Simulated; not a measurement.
# Na2B2F8Cs2H2, a composed functional: a self-consistent calculation at fixed positions

Program: an electronic-structure code (development build), plane waves with its own PAW datasets. The cell is a stack of two films. It was generated, and needn't be a real material.

## Input

Lengths are in Å, energies in eV and positions fractional. Keys for the starting density, mixing and convergence are left out.

```yaml
crystal:
  lattice:
    - [4.376055, 0.030171, 0.003891]
    - [0.164246, -4.500386, 0.031147]
    - [0.011681, -0.093159, 13.277635]
  atoms:
    - { symbol: Na, position: [0.567931, 0.784564, 0.046885] }
    - { symbol: Na, position: [0.869767, 0.489689, 0.291772] }
    - { symbol: B, position: [0.065321, 0.292166, 0.043896] }
    - { symbol: B, position: [0.397067, 0.027882, 0.294626] }
    - { symbol: F, position: [0.962253, 0.422881, 0.129255] }
    - { symbol: F, position: [0.509003, 0.901024, 0.384322] }
    - { symbol: F, position: [0.532341, 0.861136, 0.21196] }
    - { symbol: F, position: [0.927535, 0.457983, 0.457874] }
    - { symbol: F, position: [0.355009, 0.357243, 0.046953] }
    - { symbol: F, position: [0.106017, 0.922714, 0.292955] }
    - { symbol: F, position: [0.429136, 0.2685, 0.294778] }
    - { symbol: F, position: [0.028156, 0.024611, 0.037778] }
    - { symbol: Cs, position: [0.46591, 0.135545, 0.651019] }
    - { symbol: Cs, position: [0.958982, 0.586744, 0.881787] }
    - { symbol: H, position: [0.933929, 0.632482, 0.659813] }
    - { symbol: H, position: [0.434719, 0.122094, 0.886573] }
kpoints:
  mp_grid: { grid: [4, 4, 2], shift: [0.5, 0.5, 0.5] }
magnetization:
  spin_polarized: false
scf:
  occupations: { method: fermi_dirac }
  lower_state_search: "off"
hamiltonian:
  pseudopotentials: { kind: paw }
  xc:
    exchange: { pbe: { weight: 1.0, kappa: 0.53, mu: 0.1021 } }
    correlation: pbesol
total_charge: -2
basis:
  ecutwfc: 420
```

## Result

- Free energy: -20775.7165 eV per cell, -1298.4823 eV per atom (its zero depends on the PAW datasets)
- Energy extrapolated to zero smearing: -20775.6814 eV per cell
- Valence electrons: 102
- k-points at the start of the run: 16
- Spin: not polarised

Electrons near each atom are the smooth valence density's integral over a sphere (radii in Å: Na 1.40, B 1.15, F 0.96, Cs 1.40, H 0.66). The spheres may overlap, only waves up to 11 Å⁻¹ are summed, and the values aren't ionic charges.

| Atom | Electrons |
|---|---|
| Na 1 | 8.46 |
| Na 2 | 8.49 |
| B 3 | 7.20 |
| B 4 | 8.23 |
| F 5 | 6.89 |
| F 6 | 6.85 |
| F 7 | 6.84 |
| F 8 | 6.65 |
| F 9 | 6.93 |
| F 10 | 6.89 |
| F 11 | 7.11 |
| F 12 | 6.99 |
| Cs 13 | 6.72 |
| Cs 14 | 6.85 |
| H 15 | 0.58 |
| H 16 | 0.58 |

Long-wave Fourier components of the smooth valence density, as its integral over the cell times exp(-iG·r), in electrons:

| h k l | d, Å | Re | Im |
|---|---|---|---|
| 0 0 1 | 13.277 | 13.6 | -35.5 |
| 0 0 2 | 6.638 | -1.42 | 0.75 |
| 0 1 0 | 4.501 | -1.31 | -1.68 |
| 0 0 3 | 4.426 | 23.1 | -3.74 |
| 1 0 0 | 4.374 | -0.02 | 0.54 |
| 0 1 1 | 4.281 | 0.36 | 0.26 |
| 0 1 -1 | 4.245 | -3.16 | 3.58 |
| 1 0 1 | 4.156 | 3.84 | -1.49 |
| 1 0 -1 | 4.153 | 3.45 | -5.36 |
| 0 1 2 | 3.750 | -10.0 | -2.59 |
| 0 1 -2 | 3.702 | 0.37 | 0.03 |
| 1 0 2 | 3.655 | 3.89 | 3.78 |
| 1 0 -2 | 3.650 | 7.07 | -3.48 |
| 0 0 4 | 3.319 | 5.25 | -19.2 |

This state isn't known to be the ground state.
